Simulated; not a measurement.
# Sr2F2I2P2, a composed functional: a self-consistent calculation at fixed positions

Program: an electronic-structure code (development build), plane waves with its own PAW datasets. The cell is a known structure type with other elements put in, then strained and with its atoms displaced. It was generated, and needn't be a real material.

## Input

Lengths are in Å, energies in eV and positions fractional. Keys for the starting density, mixing and convergence are left out.

```yaml
crystal:
  lattice:
    - [4.549004, 0.002881, 0.016787]
    - [0.002881, 4.542438, -0.047596]
    - [0.037523, -0.106387, 10.093696]
  atoms:
    - { symbol: Sr, position: [0.268647, 0.23425, 0.344993] }
    - { symbol: Sr, position: [0.720026, 0.779189, 0.66235] }
    - { symbol: F, position: [0.223752, 0.753294, 0.509975] }
    - { symbol: F, position: [0.708745, 0.260123, 0.510786] }
    - { symbol: I, position: [0.260526, 0.82148, 0.005252] }
    - { symbol: I, position: [0.758444, 0.256899, 0.990092] }
    - { symbol: P, position: [0.761268, 0.738218, 0.164115] }
    - { symbol: P, position: [0.303211, 0.267527, 0.836171] }
kpoints:
  mp_grid: { grid: [4, 4, 2], shift: [0.0, 0.0, 0.0] }
magnetization:
  spin_polarized: false
scf:
  occupations: { method: fermi_dirac, width: 0.0181 }
  lower_state_search: "off"
hamiltonian:
  pseudopotentials: { kind: paw }
  xc:
    exchange: { pbe: { weight: 1.0, kappa: 1.282, mu: 0.2025 } }
    correlation: pbesol
basis:
  ecutwfc: 420
```

## Result

- Free energy: -25253.5119 eV per cell, -3156.6890 eV per atom (its zero depends on the PAW datasets)
- Energy extrapolated to zero smearing: -25253.5090 eV per cell
- Valence electrons: 78
- k-points at the start of the run: 20
- Spin: not polarised

Electrons near each atom are the smooth valence density's integral over a sphere (radii in Å: Sr 1.40, F 0.96, I 1.40, P 1.39). The spheres may overlap, only waves up to 11 Å⁻¹ are summed, and the values aren't ionic charges.

| Atom | Electrons |
|---|---|
| Sr 1 | 7.89 |
| Sr 2 | 7.90 |
| F 3 | 6.66 |
| F 4 | 6.67 |
| I 5 | 15.13 |
| I 6 | 15.13 |
| P 7 | 4.26 |
| P 8 | 4.35 |

Long-wave Fourier components of the smooth valence density, as its integral over the cell times exp(-iG·r), in electrons:

| h k l | d, Å | Re | Im |
|---|---|---|---|
| 0 0 1 | 10.092 | 13.3 | 1.58 |
| 0 0 2 | 5.046 | 31.2 | -0.67 |
| 1 0 0 | 4.549 | -3.70 | 0.01 |
| 0 1 0 | 4.542 | 6.09 | -1.35 |
| 0 1 -1 | 4.175 | 8.04 | -1.12 |
| 1 0 1 | 4.159 | -5.44 | -1.02 |
| 1 0 -1 | 4.136 | 7.57 | 1.92 |
| 0 1 1 | 4.109 | -0.02 | -0.76 |
| 0 1 -2 | 3.412 | -11.7 | -0.55 |
| 1 0 2 | 3.391 | 11.5 | -0.92 |
| 1 0 -2 | 3.366 | -10.7 | -0.47 |
| 0 0 3 | 3.364 | 16.1 | 2.61 |
| 0 1 2 | 3.341 | 18.8 | -2.23 |
| 1 1 0 | 3.216 | 17.4 | -3.37 |

This state isn't known to be the ground state.
